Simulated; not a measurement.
# COH4, a composed functional: a self-consistent calculation at fixed positions

Program: an electronic-structure code (development build), plane waves with its own PAW datasets. The system is an isolated atom, molecule or cluster in a periodic box.

## Input

Lengths are in Å, energies in eV and positions fractional. Keys for the starting density, mixing and convergence are left out.

```yaml
crystal:
  lattice:
    - [10.906269, 0.0, 0.0]
    - [0.0, 11.098268, 0.0]
    - [0.0, 0.0, 11.812529]
  atoms:
    - { symbol: C, position: [0.517672017, 0.496859959, 0.463460473] }
    - { symbol: O, position: [0.525967399, 0.587757988, 0.572756692] }
    - { symbol: H, position: [0.525498588, 0.412242012, 0.486056454] }
    - { symbol: H, position: [0.419499292, 0.509318485, 0.429192576] }
    - { symbol: H, position: [0.580500708, 0.535175081, 0.387315207] }
    - { symbol: H, position: [0.474207434, 0.548956352, 0.612684793] }
kpoints:
  mp_grid: { grid: [1, 1, 1], shift: [0, 0, 0] }
magnetization:
  spin_polarized: false
scf:
  occupations: { method: fermi_dirac }
hamiltonian:
  pseudopotentials: { kind: paw }
  xc:
    exchange: pbe
    correlation: pbe
    exx: { coeff: 0.44, omega: 0.128 }
basis:
  ecutwfc: 420
```

## Result

- Free energy: -880.2857 eV per cell, -146.7143 eV per atom (its zero depends on the PAW datasets)
- Valence electrons: 14
- k-points at the start of the run: 1
- Spin: not polarised

Electrons near each atom are the smooth valence density's integral over a sphere (radii in Å: C 1.06, O 0.95, H 0.66). The spheres may overlap, only waves up to 11 Å⁻¹ are summed, and the values aren't ionic charges.

| Atom | Electrons |
|---|---|
| C 1 | 4.31 |
| O 2 | 5.93 |
| H 3 | 1.04 |
| H 4 | 0.82 |
| H 5 | 0.74 |
| H 6 | 1.43 |

Long-wave Fourier components of the smooth valence density, as its integral over the cell times exp(-iG·r), in electrons:

| h k l | d, Å | Re | Im |
|---|---|---|---|
| 0 0 1 | 11.812 | -12.4 | 1.30 |
| 0 1 0 | 11.098 | -12.4 | 3.23 |
| 1 0 0 | 10.906 | -13.2 | 1.49 |
| 0 1 1 | 8.088 | 9.49 | -3.60 |
| 0 1 -1 | 8.088 | 12.5 | -1.85 |
| 1 0 1 | 8.013 | 11.5 | -2.64 |
| 1 0 -1 | 8.013 | 11.9 | 0.07 |
| 1 1 0 | 7.779 | 11.2 | -4.34 |
| 1 -1 0 | 7.779 | 12.1 | 1.80 |
| 1 1 1 | 6.497 | -8.36 | 4.45 |
| 1 1 -1 | 6.497 | -11.5 | 2.93 |
| 1 -1 1 | 6.497 | -12.0 | -0.38 |
| 1 -1 -1 | 6.497 | -9.45 | -2.61 |
| 0 0 2 | 5.906 | 8.29 | -2.13 |

This state isn't known to be the ground state.
